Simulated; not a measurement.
# F12Bi2Ag, r2SCAN: a self-consistent calculation at fixed positions

Program: an electronic-structure code (development build), plane waves with its own PAW datasets. The cell is strained, with displaced atoms. It was generated, and needn't be a real material.

## Input

Lengths are in Å, energies in eV and positions fractional. Keys for the starting density, mixing and convergence are left out.

```yaml
crystal:
  lattice:
    - [5.178026, -0.041855, -0.043308]
    - [2.292137, 4.976349, 0.049004]
    - [0.07551, 2.378754, 8.459702]
  atoms:
    - { symbol: F, position: [0.33352, 0.249339, 0.223624] }
    - { symbol: F, position: [0.671847, 0.755908, 0.776867] }
    - { symbol: F, position: [0.132985, 0.788768, 0.283245] }
    - { symbol: F, position: [0.863547, 0.207916, 0.717135] }
    - { symbol: F, position: [0.693878, 0.755041, 0.127432] }
    - { symbol: F, position: [0.32118, 0.227932, 0.877904] }
    - { symbol: F, position: [0.773809, 0.231442, 0.367327] }
    - { symbol: F, position: [0.224367, 0.761453, 0.628782] }
    - { symbol: Bi, position: [0.726422, 0.025909, 0.227853] }
    - { symbol: Bi, position: [0.28243, 0.9698, 0.772637] }
    - { symbol: F, position: [0.684464, 0.776143, 0.427845] }
    - { symbol: F, position: [0.326515, 0.210925, 0.579694] }
    - { symbol: F, position: [0.793532, 0.252421, 0.04398] }
    - { symbol: F, position: [0.203821, 0.738574, 0.955139] }
    - { symbol: Ag, position: [0.506073, 0.502053, 0.497814] }
kpoints:
  mp_grid: { grid: [4, 4, 2], shift: [0.0, 0.0, 0.5] }
magnetization:
  spin_polarized: false
scf:
  occupations: { method: fermi_dirac }
  lower_state_search: "off"
hamiltonian:
  pseudopotentials: { kind: paw }
  xc: r2scan
basis:
  ecutwfc: 500
```

## Result

- Free energy: -42134.6992 eV per cell, -2808.9799 eV per atom (its zero depends on the PAW datasets)
- Energy extrapolated to zero smearing: -42134.6295 eV per cell
- Valence electrons: 133
- k-points at the start of the run: 16
- Spin: not polarised

Electrons near each atom are the smooth valence density's integral over a sphere (radii in Å: F 0.96, Bi 1.40, Ag 1.40). The spheres may overlap, only waves up to 11 Å⁻¹ are summed, and the values aren't ionic charges.

| Atom | Electrons |
|---|---|
| F 1 | 6.76 |
| F 2 | 6.78 |
| F 3 | 6.76 |
| F 4 | 6.73 |
| F 5 | 6.71 |
| F 6 | 6.73 |
| F 7 | 6.78 |
| F 8 | 6.75 |
| Bi 9 | 13.73 |
| Bi 10 | 13.68 |
| F 11 | 6.77 |
| F 12 | 6.79 |
| F 13 | 6.74 |
| F 14 | 6.72 |
| Ag 15 | 17.86 |

Long-wave Fourier components of the smooth valence density, as its integral over the cell times exp(-iG·r), in electrons:

| h k l | d, Å | Re | Im |
|---|---|---|---|
| 0 0 1 | 8.427 | -13.0 | -0.19 |
| 0 1 0 | 4.790 | 13.5 | 0.69 |
| 0 1 1 | 4.789 | 12.8 | 0.28 |
| 1 0 0 | 4.686 | -21.9 | 1.36 |
| 1 1 0 | 4.420 | 15.5 | 0.48 |
| 1 0 -1 | 4.326 | -10.3 | 0.11 |
| 0 0 2 | 4.213 | -10.7 | 0.22 |
| 1 1 1 | 4.174 | 11.5 | 0.18 |
| 1 0 1 | 3.898 | 38.7 | -1.41 |
| 0 1 -1 | 3.734 | 15.3 | -1.49 |
| 0 1 2 | 3.732 | -35.4 | 0.25 |
| 1 1 -1 | 3.697 | -36.6 | 1.71 |
| 1 0 -2 | 3.343 | -14.0 | 0.66 |
| 1 1 2 | 3.301 | 17.2 | -0.46 |

This state isn't known to be the ground state.
